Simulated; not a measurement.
# Bi2Ag2S, PBE: a self-consistent calculation at fixed positions

Program: an electronic-structure code (development build), plane waves with its own PAW datasets. The cell is a known structure type with other elements put in, at an estimated volume. It was generated, and needn't be a real material.

## Input

Lengths are in Å, energies in eV and positions fractional. Keys for the starting density, mixing and convergence are left out.

```yaml
crystal:
  lattice:
    - [0.0, -2.083023, 3.500885]
    - [0.852882, -1.900416, -3.500885]
    - [9.728867, 0.0, 0.0]
  atoms:
    - { symbol: Bi, position: [0.608, 0.216, 0.176] }
    - { symbol: Bi, position: [0.392, 0.784, 0.824] }
    - { symbol: Ag, position: [0.212, 0.424, 0.364] }
    - { symbol: Ag, position: [0.788, 0.576, 0.636] }
    - { symbol: S, position: [0.0, 0.0, 0.0] }
kpoints:
  mp_grid: { grid: [5, 5, 2], shift: [0.0, 0.0, 0.5] }
magnetization:
  spin_polarized: false
scf:
  occupations: { method: fermi_dirac }
  lower_state_search: "off"
hamiltonian:
  pseudopotentials: { kind: paw }
  xc: pbe
basis:
  ecutwfc: 420
```

## Result

- Free energy: -40874.5654 eV per cell, -8174.9131 eV per atom (its zero depends on the PAW datasets)
- Energy extrapolated to zero smearing: -40874.4741 eV per cell
- Valence electrons: 74
- k-points at the start of the run: 15
- Spin: not polarised

Electrons near each atom are the smooth valence density's integral over a sphere (radii in Å: Bi 1.40, Ag 1.40, S 1.32). The spheres may overlap, only waves up to 11 Å⁻¹ are summed, and the values aren't ionic charges.

| Atom | Electrons |
|---|---|
| Bi 1 | 12.72 |
| Bi 2 | 12.72 |
| Ag 3 | 17.93 |
| Ag 4 | 17.93 |
| S 5 | 5.26 |

Long-wave Fourier components of the smooth valence density, as its integral over the cell times exp(-iG·r), in electrons:

| h k l | d, Å | Re | Im |
|---|---|---|---|
| 0 0 1 | 9.440 | -5.90 | 0.00 |
| 0 0 2 | 4.720 | -13.5 | 0.00 |
| 0 1 1 | 3.501 | -4.34 | 0.00 |
| 1 0 0 | 3.501 | -4.34 | 0.00 |
| 1 -1 0 | 3.501 | -4.34 | 0.00 |
| 0 1 0 | 3.423 | -17.5 | 0.00 |
| 1 0 1 | 3.423 | -17.4 | 0.00 |
| 1 -1 -1 | 3.423 | -17.4 | 0.00 |
| 1 0 -1 | 3.158 | 2.96 | 0.00 |
| 0 1 2 | 3.158 | 2.97 | 0.00 |
| 1 -1 1 | 3.158 | 2.96 | 0.00 |
| 0 0 3 | 3.147 | 8.59 | 0.00 |
| 0 1 -1 | 2.995 | 41.1 | 0.00 |
| 1 0 2 | 2.995 | 41.1 | 0.00 |

This state isn't known to be the ground state.
